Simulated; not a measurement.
# Li2In2Te4, PBE: a self-consistent calculation at fixed positions

Program: an electronic-structure code (development build), plane waves with its own PAW datasets. The cell is a known structure type with other elements put in, at an estimated volume. It was generated, and needn't be a real material.

## Input

Lengths are in Å, energies in eV and positions fractional. Keys for the starting density, mixing and convergence are left out.

```yaml
crystal:
  lattice:
    - [-4.0784, 4.0784, 3.55942]
    - [4.0784, -4.0784, 3.55942]
    - [4.0784, 4.0784, -3.55942]
  atoms:
    - { symbol: Li, position: [0.25, 0.25, 0.0] }
    - { symbol: Li, position: [0.75, 0.75, 0.0] }
    - { symbol: In, position: [0.75, 0.25, 0.5] }
    - { symbol: In, position: [0.25, 0.75, 0.5] }
    - { symbol: Te, position: [0.68, 0.18, 0.86] }
    - { symbol: Te, position: [0.18, 0.32, 0.5] }
    - { symbol: Te, position: [0.32, 0.82, 0.14] }
    - { symbol: Te, position: [0.82, 0.68, 0.5] }
kpoints:
  mp_grid: { grid: [4, 4, 3], shift: [0.0, 0.0, 0.5] }
magnetization:
  spin_polarized: false
scf:
  occupations: { method: fermi_dirac }
  lower_state_search: "off"
hamiltonian:
  pseudopotentials: { kind: paw }
  xc: pbe
basis:
  ecutwfc: 420
```

## Result

- Free energy: -39528.4532 eV per cell, -4941.0567 eV per atom (its zero depends on the PAW datasets)
- Energy extrapolated to zero smearing: -39528.4525 eV per cell
- Valence electrons: 96
- k-points at the start of the run: 17
- Spin: not polarised

Electrons near each atom are the smooth valence density's integral over a sphere (radii in Å: Li 1.40, In 1.40, Te 1.40). The spheres may overlap, only waves up to 11 Å⁻¹ are summed, and the values aren't ionic charges.

| Atom | Electrons |
|---|---|
| Li 1 | 2.22 |
| Li 2 | 2.22 |
| In 3 | 11.56 |
| In 4 | 11.56 |
| Te 5 | 14.17 |
| Te 6 | 14.17 |
| Te 7 | 14.17 |
| Te 8 | 14.17 |

Long-wave Fourier components of the smooth valence density, as the integral over the cell of the density times exp(-iG·r), in electrons:

| h k l | d, Å | Re | Im |
|---|---|---|---|
| 0 0 1 | 5.768 | -26.9 | 0.00 |
| 1 -1 0 | 5.768 | -26.9 | 0.00 |
| 1 -1 1 | 4.078 | -7.10 | 0.00 |
| 1 -1 -1 | 4.078 | -7.10 | 0.00 |
| 1 1 -1 | 3.559 | 22.4 | 0.00 |
| 0 1 1 | 3.246 | 28.1 | 0.00 |
| 0 1 -2 | 3.246 | -28.1 | 0.00 |
| 1 0 1 | 3.246 | -28.1 | 0.00 |
| 1 0 -2 | 3.246 | 28.1 | 0.00 |
| 1 -2 0 | 3.246 | -28.1 | 0.00 |
| 1 -2 1 | 3.246 | 28.1 | 0.00 |
| 2 -1 0 | 3.246 | 28.1 | 0.00 |
| 2 -1 -1 | 3.246 | -28.1 | 0.00 |
| 0 2 -1 | 3.029 | 4.82 | 0.00 |

This state isn't known to be the ground state.
